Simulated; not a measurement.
# F6FeNb, r2SCAN: a self-consistent calculation at fixed positions

Program: an electronic-structure code (development build), plane waves with its own PAW datasets. The cell is strained, with displaced atoms. It was generated, and needn't be a real material.

## Input

Lengths are in Å, energies in eV and positions fractional. Keys for the starting density, mixing and convergence are left out.

```yaml
crystal:
  lattice:
    - [2.725061, 4.708146, -0.002348]
    - [-2.723717, 4.707371, 0.009085]
    - [-0.010442, -3.135106, 4.755941]
  atoms:
    - { symbol: F, position: [0.349172, 0.1693, 0.264917] }
    - { symbol: F, position: [0.722598, 0.350407, 0.252416] }
    - { symbol: F, position: [0.170435, 0.742486, 0.265874] }
    - { symbol: F, position: [0.641555, 0.830069, 0.735061] }
    - { symbol: F, position: [0.276004, 0.634458, 0.732678] }
    - { symbol: F, position: [0.830915, 0.25223, 0.734049] }
    - { symbol: Fe, position: [0.002263, 0.002772, 0.00693] }
    - { symbol: Nb, position: [0.49472, 0.492309, 0.490831] }
kpoints:
  mp_grid: { grid: [4, 4, 4], shift: [0.5, 0.5, 0.5] }
magnetization:
  spin_polarized: true
scf:
  occupations: { method: fermi_dirac }
hamiltonian:
  pseudopotentials: { kind: paw }
  xc: r2scan
basis:
  ecutwfc: 500
```

## Result

- Free energy: -13913.6462 eV per cell, -1739.2058 eV per atom (its zero depends on the PAW datasets)
- Energy extrapolated to zero smearing: -13913.6151 eV per cell
- Valence electrons: 71
- k-points at the start of the run: 32
- Spin: collinear
- Total spin moment of the cell: about 3.0 μB

Electrons near each atom are the smooth valence density's integral over a sphere (radii in Å: F 0.96, Fe 1.40, Nb 1.40). The spheres may overlap, only waves up to 11 Å⁻¹ are summed, and the values aren't ionic charges. The spin moments are the program's own, from other spheres that don't overlap.

| Atom | Electrons | Spin moment, μB |
|---|---|---|
| F 1 | 6.80 | 0.01 |
| F 2 | 6.79 | 0.03 |
| F 3 | 6.79 | 0.01 |
| F 4 | 6.77 | 0.01 |
| F 5 | 6.79 | 0.02 |
| F 6 | 6.77 | 0.01 |
| Fe 7 | 15.05 | 3.38 |
| Nb 8 | 12.20 | -0.38 |

Long-wave Fourier components of the smooth valence density, as its integral over the cell times exp(-iG·r), in electrons:

| h k l | d, Å | Re | Im |
|---|---|---|---|
| 0 0 1 | 4.758 | 0.85 | -1.11 |
| 0 1 0 | 4.483 | 2.02 | -1.03 |
| 1 0 0 | 4.475 | 0.55 | -0.71 |
| 1 1 -1 | 4.469 | 1.47 | -0.13 |
| 1 0 -1 | 3.940 | 29.6 | 0.95 |
| 1 1 0 | 3.932 | 29.9 | 0.57 |
| 0 1 -1 | 3.926 | 28.9 | 0.07 |
| 0 1 1 | 2.852 | 10.3 | -0.58 |
| 1 1 -2 | 2.842 | 10.1 | 1.05 |
| 1 0 1 | 2.842 | 10.2 | 0.28 |
| 1 -1 0 | 2.724 | 4.73 | 0.56 |
| 2 1 -1 | 2.720 | 3.11 | -0.22 |
| 1 2 -1 | 2.719 | 3.53 | 0.06 |
| 1 0 -2 | 2.446 | 5.51 | 1.08 |

This state isn't known to be the ground state.
